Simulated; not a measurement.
# Te2Ru2O7F2, PBE: a self-consistent calculation at fixed positions

Program: an electronic-structure code (development build), plane waves with its own PAW datasets. The cell is a known structure type with other elements put in, at an estimated volume. It was generated, and needn't be a real material.

## Input

Lengths are in Å, energies in eV and positions fractional. Keys for the starting density, mixing and convergence are left out.

```yaml
crystal:
  lattice:
    - [4.958638, 0.0, 0.0]
    - [-0.238252, 5.186784, 0.0]
    - [-0.210544, -2.306183, 6.982711]
  atoms:
    - { symbol: Te, position: [0.28185, 0.69072, 0.17625] }
    - { symbol: Te, position: [0.71815, 0.30928, 0.82375] }
    - { symbol: Ru, position: [0.24744, 0.65149, 0.63469] }
    - { symbol: Ru, position: [0.75256, 0.34851, 0.36531] }
    - { symbol: O, position: [0.0771, 0.6035, 0.3735] }
    - { symbol: O, position: [0.9229, 0.3965, 0.6265] }
    - { symbol: O, position: [0.5139, 0.4005, 0.1472] }
    - { symbol: O, position: [0.4861, 0.5995, 0.8528] }
    - { symbol: O, position: [0.0, 0.5, 0.0] }
    - { symbol: O, position: [0.1536, 0.9444, 0.7641] }
    - { symbol: O, position: [0.8464, 0.0556, 0.2359] }
    - { symbol: F, position: [0.5746, 0.7462, 0.5158] }
    - { symbol: F, position: [0.4254, 0.2538, 0.4842] }
kpoints:
  mp_grid: { grid: [4, 4, 3], shift: [0.5, 0.0, 0.0] }
magnetization:
  spin_polarized: false
scf:
  occupations: { method: fermi_dirac }
  lower_state_search: "off"
hamiltonian:
  pseudopotentials: { kind: paw }
  xc: pbe
basis:
  ecutwfc: 420
```

## Result

- Free energy: -31294.2182 eV per cell, -2407.2476 eV per atom (its zero depends on the PAW datasets)
- Energy extrapolated to zero smearing: -31294.0332 eV per cell
- Valence electrons: 120
- k-points at the start of the run: 24
- Spin: not polarised

Electrons near each atom are the smooth valence density's integral over a sphere (radii in Å: Te 1.40, Ru 1.40, O 0.95, F 0.96). The spheres may overlap, only waves up to 11 Å⁻¹ are summed, and the values aren't ionic charges.

| Atom | Electrons |
|---|---|
| Te 1 | 14.50 |
| Te 2 | 14.50 |
| Ru 3 | 16.27 |
| Ru 4 | 16.27 |
| O 5 | 5.77 |
| O 6 | 5.77 |
| O 7 | 5.73 |
| O 8 | 5.73 |
| O 9 | 5.85 |
| O 10 | 5.80 |
| O 11 | 5.80 |
| F 12 | 6.72 |
| F 13 | 6.72 |

Long-wave Fourier components of the smooth valence density, as its integral over the cell times exp(-iG·r), in electrons:

| h k l | d, Å | Re | Im |
|---|---|---|---|
| 0 0 1 | 6.983 | -14.1 | 0.00 |
| 1 0 0 | 4.948 | -5.62 | 0.00 |
| 0 1 0 | 4.925 | -36.7 | 0.00 |
| 0 1 -1 | 4.795 | 2.56 | 0.00 |
| 1 0 -1 | 4.126 | -1.18 | 0.00 |
| 1 0 1 | 3.954 | 4.50 | 0.00 |
| 1 -1 0 | 3.596 | -34.6 | 0.00 |
| 0 1 1 | 3.536 | 1.12 | 0.00 |
| 0 0 2 | 3.491 | -11.0 | 0.00 |
| 1 -1 1 | 3.487 | 7.77 | 0.00 |
| 1 1 -1 | 3.401 | -3.91 | 0.00 |
| 0 1 -2 | 3.394 | -28.1 | 0.00 |
| 1 1 0 | 3.394 | 38.8 | 0.00 |
| 1 -1 -1 | 2.969 | 1.67 | 0.00 |

This state isn't known to be the ground state.
